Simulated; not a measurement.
# PrGa5Ir, RPBE: a self-consistent calculation at fixed positions

Program: an electronic-structure code (development build), plane waves with its own PAW datasets. The cell is a known structure type with other elements put in, then strained and with its atoms displaced. It was generated, and needn't be a real material.

## Input

Lengths are in Å, energies in eV and positions fractional. Keys for the starting density, mixing and convergence are left out.

```yaml
crystal:
  lattice:
    - [4.341271, -0.037829, -0.105873]
    - [-0.037829, 4.395437, 0.090102]
    - [-0.165418, 0.140778, 6.374306]
  atoms:
    - { symbol: Pr, position: [0.986065, 0.027631, 0.012533] }
    - { symbol: Ga, position: [0.02843, 0.455365, 0.301354] }
    - { symbol: Ga, position: [0.487659, 0.980013, 0.304257] }
    - { symbol: Ga, position: [0.017113, 0.478677, 0.678193] }
    - { symbol: Ga, position: [0.470671, 0.022094, 0.668251] }
    - { symbol: Ga, position: [0.514552, 0.508908, 0.961758] }
    - { symbol: Ir, position: [0.00946, 0.01697, 0.497816] }
kpoints:
  mp_grid: { grid: [4, 4, 3], shift: [0.5, 0.5, 0.0] }
magnetization:
  spin_polarized: false
scf:
  occupations: { method: gaussian, width: 0.1551 }
  lower_state_search: "off"
hamiltonian:
  pseudopotentials: { kind: paw }
  xc: rpbe
basis:
  ecutwfc: 420
```

## Result

- Free energy: -37837.1999 eV per cell, -5405.3143 eV per atom (its zero depends on the PAW datasets)
- Energy extrapolated to zero smearing: -37837.1404 eV per cell
- Valence electrons: 95
- k-points at the start of the run: 24
- Spin: not polarised

Electrons near each atom are the smooth valence density's integral over a sphere (radii in Å: Pr 1.40, Ga 1.40, Ir 1.40). The spheres may overlap, only waves up to 11 Å⁻¹ are summed, and the values aren't ionic charges.

| Atom | Electrons |
|---|---|
| Pr 1 | 10.67 |
| Ga 2 | 12.48 |
| Ga 3 | 12.39 |
| Ga 4 | 12.39 |
| Ga 5 | 12.51 |
| Ga 6 | 11.98 |
| Ir 7 | 16.57 |

Long-wave Fourier components of the smooth valence density, as its integral over the cell times exp(-iG·r), in electrons:

| h k l | d, Å | Re | Im |
|---|---|---|---|
| 0 0 1 | 6.364 | -11.6 | 0.34 |
| 0 1 0 | 4.392 | 11.2 | -6.86 |
| 1 0 0 | 4.337 | 10.9 | -4.88 |
| 0 1 1 | 3.688 | -14.6 | -1.38 |
| 1 0 -1 | 3.670 | -13.7 | 7.08 |
| 0 1 -1 | 3.546 | -15.8 | 5.83 |
| 1 0 1 | 3.503 | -13.5 | 1.73 |
| 0 0 2 | 3.182 | -0.55 | -0.21 |
| 1 -1 0 | 3.110 | -10.2 | 5.53 |
| 1 1 0 | 3.062 | -11.8 | -7.08 |
| 1 -1 -1 | 2.869 | 12.5 | -2.71 |
| 1 1 -1 | 2.766 | 19.4 | -1.30 |
| 1 1 1 | 2.753 | 16.0 | 3.43 |
| 1 -1 1 | 2.725 | 21.5 | 1.97 |

This state isn't known to be the ground state.
